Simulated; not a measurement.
# Ti2Ge2Gd2, PBE: a self-consistent calculation at fixed positions

Program: an electronic-structure code (development build), plane waves with its own PAW datasets. The cell matches entry 1522057 of the Crystallography Open Database, at 1.005 times its volume per atom.

## Input

Lengths are in Å, energies in eV and positions fractional. Keys for the starting density, mixing and convergence are left out.

```yaml
crystal:
  lattice:
    - [4.07625853, 0.0, 0.0]
    - [0.0, 4.07625853, 0.0]
    - [0.0, 0.0, 7.73878033]
  atoms:
    - { symbol: Ti, position: [0.75, 0.25, 0.0] }
    - { symbol: Ti, position: [0.25, 0.75, 0.0] }
    - { symbol: Ge, position: [0.25, 0.25, 0.237] }
    - { symbol: Ge, position: [0.75, 0.75, 0.763] }
    - { symbol: Gd, position: [0.25, 0.25, 0.652] }
    - { symbol: Gd, position: [0.75, 0.75, 0.348] }
kpoints:
  mp_grid: { grid: [5, 5, 3], shift: [0.0, 0.0, 0.0] }
magnetization:
  spin_polarized: true
scf:
  occupations: { method: fermi_dirac }
hamiltonian:
  pseudopotentials: { kind: paw }
  xc: pbe
basis:
  ecutwfc: 420
```

## Result

- Free energy: -32257.9731 eV per cell, -5376.3289 eV per atom (its zero depends on the PAW datasets)
- Energy extrapolated to zero smearing: -32257.8866 eV per cell
- Valence electrons: 88
- k-points at the start of the run: 12
- Spin: collinear
- Total spin moment of the cell: about 14.0 μB

Electrons near each atom are the smooth valence density's integral over a sphere (radii in Å: Ti 1.40, Ge 1.40, Gd 1.40). The spheres may overlap, only waves up to 11 Å⁻¹ are summed, and the values aren't ionic charges. The spin moments are the program's own, from other spheres that don't overlap.

| Atom | Electrons | Spin moment, μB |
|---|---|---|
| Ti 1 | 10.84 | -0.41 |
| Ti 2 | 10.84 | -0.41 |
| Ge 3 | 13.15 | -0.03 |
| Ge 4 | 13.15 | -0.03 |
| Gd 5 | 15.73 | 7.13 |
| Gd 6 | 15.73 | 7.13 |

Long-wave Fourier components of the smooth valence density, as its integral over the cell times exp(-iG·r), in electrons:

| h k l | d, Å | Re | Im |
|---|---|---|---|
| 0 0 1 | 7.739 | 5.38 | 0.00 |
| 0 0 2 | 3.869 | -12.9 | 0.00 |
| 0 1 1 | 3.607 | -1.76 | 0.00 |
| 0 1 -1 | 3.607 | 1.76 | 0.00 |
| 1 0 1 | 3.607 | -1.76 | 0.00 |
| 1 0 -1 | 3.607 | 1.76 | 0.00 |
| 1 1 0 | 2.882 | -25.1 | 0.00 |
| 1 -1 0 | 2.882 | 25.1 | 0.00 |
| 0 1 2 | 2.806 | -21.4 | 0.00 |
| 0 1 -2 | 2.806 | 21.4 | 0.00 |
| 1 0 2 | 2.806 | -21.4 | 0.00 |
| 1 0 -2 | 2.806 | 21.4 | 0.00 |
| 1 1 1 | 2.701 | 22.7 | 0.00 |
| 1 1 -1 | 2.701 | 22.7 | 0.00 |

This state isn't known to be the ground state.
